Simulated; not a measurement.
# Ag2Cr2Se3, PBEsol: a self-consistent calculation at fixed positions

Program: an electronic-structure code (development build), plane waves with its own PAW datasets. The cell is a crystal's, with a point defect. It was generated, and needn't be a real material.

## Input

Lengths are in Å, energies in eV and positions fractional. Keys for the starting density, mixing and convergence are left out.

```yaml
crystal:
  lattice:
    - [5.492868, 3.216897, -0.031462]
    - [-1.797834, 3.159527, 0.022934]
    - [1.778683, 1.093016, 6.993262]
  atoms:
    - { symbol: Ag, position: [0.352629, 0.500199, 0.444277] }
    - { symbol: Ag, position: [0.840061, 0.984066, 0.460793] }
    - { symbol: Cr, position: [0.000813, 0.021325, 0.002216], spin: 3, spin_axis: [0.24371, 0.14976, 0.95821] }
    - { symbol: Cr, position: [0.495454, 0.492056, 0.007767], spin: -3, spin_axis: [0.24371, 0.14976, 0.95821] }
    - { symbol: Se, position: [0.226406, 0.510047, 0.798233] }
    - { symbol: Se, position: [0.738969, 0.001168, 0.789484] }
    - { symbol: Se, position: [0.278582, 0.988212, 0.172347] }
kpoints:
  mp_grid: { grid: [3, 5, 3], shift: [0.5, 0.5, 0.0] }
magnetization:
  noncollinear: true
  spin_orbit: false
scf:
  occupations: { method: fermi_dirac }
hamiltonian:
  pseudopotentials: { kind: paw }
  xc: pbesol
total_charge: 2
basis:
  ecutwfc: 420
```

## Result

- Free energy: -38032.8055 eV per cell, -5433.2579 eV per atom (its zero depends on the PAW datasets)
- Energy extrapolated to zero smearing: -38032.7620 eV per cell
- Valence electrons: 112
- k-points at the start of the run: 23
- Spin: spinor wavefunctions
- Total spin moment of the cell: about (-1.5, -0.9, -5.7) μB

Electrons near each atom are the smooth valence density's integral over a sphere (radii in Å: Ag 1.40, Cr 1.40, Se 1.40). The spheres may overlap, only waves up to 11 Å⁻¹ are summed, and the values aren't ionic charges. The spin moments are the program's own, under a smooth weight round each atom that overlaps its neighbours', so an atom can show some of a neighbour's spin and they needn't add up to the total.

| Atom | Electrons | Spin moment (x, y, z), μB |
|---|---|---|
| Ag 1 | 17.81 | 0.01, 0.00, 0.02 |
| Ag 2 | 17.86 | 0.00, 0.00, 0.01 |
| Cr 3 | 12.96 | -0.71, -0.44, -2.79 |
| Cr 4 | 13.12 | -0.65, -0.40, -2.55 |
| Se 5 | 14.89 | 0.05, 0.03, 0.18 |
| Se 6 | 14.98 | 0.04, 0.02, 0.14 |
| Se 7 | 15.06 | 0.01, 0.00, 0.02 |

Long-wave Fourier components of the smooth valence density, as its integral over the cell times exp(-iG·r), in electrons:

| h k l | d, Å | Re | Im |
|---|---|---|---|
| 0 0 1 | 7.003 | 7.07 | 4.43 |
| 1 0 0 | 6.108 | -2.56 | -13.7 |
| 1 0 1 | 5.420 | -13.8 | -3.81 |
| 1 0 -1 | 4.071 | 12.4 | -12.5 |
| 0 1 0 | 3.635 | 11.9 | 1.10 |
| 0 0 2 | 3.502 | 16.4 | 17.0 |
| 1 0 2 | 3.490 | -6.41 | 8.46 |
| 0 1 1 | 3.243 | 4.79 | -10.6 |
| 0 1 -1 | 3.209 | 3.89 | 5.56 |
| 2 0 1 | 3.142 | 32.3 | -31.9 |
| 1 1 0 | 3.135 | 29.8 | 32.5 |
| 1 -1 0 | 3.112 | 28.7 | 32.7 |
| 2 0 0 | 3.054 | -21.7 | 23.3 |
| 1 1 1 | 3.043 | -19.4 | -25.4 |

This state isn't known to be the ground state.
